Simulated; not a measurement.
# SrAu5, a composed functional: a self-consistent calculation at fixed positions

Program: an electronic-structure code (development build), plane waves with its own PAW datasets. The cell is strained, with displaced atoms. It was generated, and needn't be a real material.

## Input

Lengths are in Å, energies in eV and positions fractional. Keys for the starting density, mixing and convergence are left out.

```yaml
crystal:
  lattice:
    - [2.767035, 4.962949, -0.137434]
    - [-2.948878, 5.067937, -0.171012]
    - [0.027545, -0.146085, 4.632075]
  atoms:
    - { symbol: Sr, position: [0.984086, 0.009767, 0.979508] }
    - { symbol: Au, position: [0.40169, 0.309757, 0.030435] }
    - { symbol: Au, position: [0.600176, 0.716274, 0.938933] }
    - { symbol: Au, position: [0.535038, 0.49981, 0.494408] }
    - { symbol: Au, position: [0.472626, 0.022797, 0.564658] }
    - { symbol: Au, position: [0.015201, 0.482515, 0.517548] }
kpoints:
  mp_grid: { grid: [4, 4, 4], shift: [0.5, 0.5, 0.5] }
magnetization:
  spin_polarized: false
scf:
  occupations: { method: fermi_dirac }
  lower_state_search: "off"
hamiltonian:
  pseudopotentials: { kind: paw }
  xc: { exchange: { rpw86: 0.65, pbe: 0.35 }, correlation: pbe }
basis:
  ecutwfc: 420
```

## Result

- Free energy: -69574.8588 eV per cell, -11595.8098 eV per atom (its zero depends on the PAW datasets)
- Energy extrapolated to zero smearing: -69574.8212 eV per cell
- Valence electrons: 105
- k-points at the start of the run: 32
- Spin: not polarised

Electrons near each atom are the smooth valence density's integral over a sphere (radii in Å: Sr 1.40, Au 1.40). The spheres may overlap, only waves up to 11 Å⁻¹ are summed, and the values aren't ionic charges.

| Atom | Electrons |
|---|---|
| Sr 1 | 8.02 |
| Au 2 | 17.94 |
| Au 3 | 18.09 |
| Au 4 | 17.99 |
| Au 5 | 18.07 |
| Au 6 | 17.85 |

Long-wave Fourier components of the smooth valence density, as the integral over the cell of the density times exp(-iG·r), in electrons:

| h k l | d, Å | Re | Im |
|---|---|---|---|
| 0 1 0 | 5.040 | -18.0 | -3.73 |
| 1 1 0 | 5.006 | -19.3 | -2.94 |
| 1 0 0 | 4.887 | -33.6 | 0.10 |
| 0 0 1 | 4.625 | -8.61 | 10.9 |
| 1 1 -1 | 3.507 | 2.69 | 12.9 |
| 0 1 -1 | 3.478 | 18.4 | -2.01 |
| 1 0 -1 | 3.396 | -0.19 | 5.06 |
| 0 1 1 | 3.342 | 5.83 | 7.29 |
| 1 0 1 | 3.324 | -6.54 | -3.68 |
| 1 1 1 | 3.297 | 15.9 | -2.71 |
| 1 2 0 | 2.928 | 15.8 | 1.21 |
| 1 -1 0 | 2.856 | 11.1 | -1.60 |
| 2 1 0 | 2.837 | 11.9 | 6.71 |
| 1 2 -1 | 2.543 | 31.2 | -7.41 |

This state isn't known to be the ground state.
